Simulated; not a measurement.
# Re2Ga2Si2, r2SCAN: a self-consistent calculation at fixed positions

Program: an electronic-structure code (development build), plane waves with its own PAW datasets. The cell is strained, with displaced atoms. It was generated, and needn't be a real material.

## Input

Lengths are in Å, energies in eV and positions fractional. Keys for the starting density, mixing and convergence are left out.

```yaml
crystal:
  lattice:
    - [3.233626, -0.005572, -0.01252]
    - [-0.005572, 3.244545, 0.013745]
    - [-0.031568, 0.034658, 8.141097]
  atoms:
    - { symbol: Re, position: [0.786068, 0.818559, 0.737361] }
    - { symbol: Re, position: [0.250361, 0.234914, 0.265381] }
    - { symbol: Ga, position: [0.267644, 0.304081, 0.938107] }
    - { symbol: Ga, position: [0.722282, 0.684856, 0.080908] }
    - { symbol: Si, position: [0.791872, 0.804079, 0.392625] }
    - { symbol: Si, position: [0.250334, 0.221319, 0.564729] }
kpoints:
  mp_grid: { grid: [6, 6, 3], shift: [0.0, 0.5, 0.0] }
magnetization:
  spin_polarized: false
scf:
  occupations: { method: fermi_dirac, width: 0.0119 }
  lower_state_search: "off"
hamiltonian:
  pseudopotentials: { kind: paw }
  xc: r2scan
basis:
  ecutwfc: 500
```

## Result

- Free energy: -30620.1905 eV per cell, -5103.3651 eV per atom (its zero depends on the PAW datasets)
- Energy extrapolated to zero smearing: -30620.1902 eV per cell
- Valence electrons: 64
- k-points at the start of the run: 54
- Spin: not polarised

Electrons near each atom are the smooth valence density's integral over a sphere (radii in Å: Re 1.40, Ga 1.40, Si 1.40). The spheres may overlap, only waves up to 11 Å⁻¹ are summed, and the values aren't ionic charges.

| Atom | Electrons |
|---|---|
| Re 1 | 13.60 |
| Re 2 | 14.08 |
| Ga 3 | 12.45 |
| Ga 4 | 12.56 |
| Si 5 | 4.03 |
| Si 6 | 3.77 |

Long-wave Fourier components of the smooth valence density, as its integral over the cell times exp(-iG·r), in electrons:

| h k l | d, Å | Re | Im |
|---|---|---|---|
| 0 0 1 | 8.141 | 13.9 | -2.03 |
| 0 0 2 | 4.070 | -6.27 | -0.67 |
| 0 1 0 | 3.244 | -1.57 | -1.15 |
| 1 0 0 | 3.233 | -0.32 | -0.42 |
| 0 1 1 | 3.023 | -14.3 | 2.89 |
| 1 0 -1 | 3.013 | 4.78 | -2.28 |
| 0 1 -1 | 3.005 | 0.51 | -3.39 |
| 1 0 1 | 2.997 | -10.1 | 1.88 |
| 0 0 3 | 2.714 | 7.81 | -0.74 |
| 0 1 2 | 2.548 | 6.25 | -0.57 |
| 1 0 -2 | 2.541 | -16.9 | -2.14 |
| 0 1 -2 | 2.527 | -20.2 | -1.89 |
| 1 0 2 | 2.522 | 11.2 | -1.14 |
| 1 -1 0 | 2.294 | 27.0 | 0.53 |

This state isn't known to be the ground state.
